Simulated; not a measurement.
# Sb2Br2, PBE: a self-consistent calculation at fixed positions

Program: an electronic-structure code (development build), plane waves with its own PAW datasets. The cell is a known structure type with other elements put in, at an estimated volume. It was generated, and needn't be a real material.

## Input

Lengths are in Å, energies in eV and positions fractional. Keys for the starting density, mixing and convergence are left out.

```yaml
crystal:
  lattice:
    - [4.588291, 0.0, 0.0]
    - [2.294145, -6.373197, 0.0]
    - [0.0, 0.0, -4.866057]
  atoms:
    - { symbol: Sb, position: [0.386, 0.228, 0.75] }
    - { symbol: Sb, position: [0.614, 0.772, 0.25] }
    - { symbol: Br, position: [0.16, 0.68, 0.75] }
    - { symbol: Br, position: [0.84, 0.32, 0.25] }
kpoints:
  mp_grid: { grid: [4, 3, 4], shift: [0.0, 0.0, 0.5] }
magnetization:
  spin_polarized: false
scf:
  occupations: { method: fermi_dirac }
  lower_state_search: "off"
hamiltonian:
  pseudopotentials: { kind: paw }
  xc: pbe
basis:
  ecutwfc: 420
```

## Result

- Free energy: -18534.1021 eV per cell, -4633.5255 eV per atom (its zero depends on the PAW datasets)
- Energy extrapolated to zero smearing: -18534.0393 eV per cell
- Valence electrons: 44
- k-points at the start of the run: 14
- Spin: not polarised

Electrons near each atom are the smooth valence density's integral over a sphere (radii in Å: Sb 1.40, Br 1.40). The spheres may overlap, only waves up to 11 Å⁻¹ are summed, and the values aren't ionic charges.

| Atom | Electrons |
|---|---|
| Sb 1 | 12.74 |
| Sb 2 | 12.74 |
| Br 3 | 5.93 |
| Br 4 | 5.93 |

Long-wave Fourier components of the smooth valence density, as its integral over the cell times exp(-iG·r), in electrons:

| h k l | d, Å | Re | Im |
|---|---|---|---|
| 0 1 0 | 6.373 | -1.29 | 0.00 |
| 1 1 0 | 4.317 | -12.0 | 0.00 |
| 1 0 0 | 4.317 | -12.0 | 0.00 |
| 0 1 1 | 3.868 | 13.3 | 0.00 |
| 0 1 -1 | 3.868 | -13.3 | 0.00 |
| 1 1 1 | 3.229 | -17.6 | 0.00 |
| 1 1 -1 | 3.229 | 17.6 | 0.00 |
| 1 0 1 | 3.229 | 17.6 | 0.00 |
| 1 0 -1 | 3.229 | -17.6 | 0.00 |
| 0 2 0 | 3.187 | -21.7 | 0.00 |
| 1 2 0 | 3.118 | 3.87 | 0.00 |
| 1 -1 0 | 3.118 | 3.87 | 0.00 |
| 0 2 1 | 2.666 | 7.70 | 0.00 |
| 0 2 -1 | 2.666 | -7.70 | 0.00 |

This state isn't known to be the ground state.
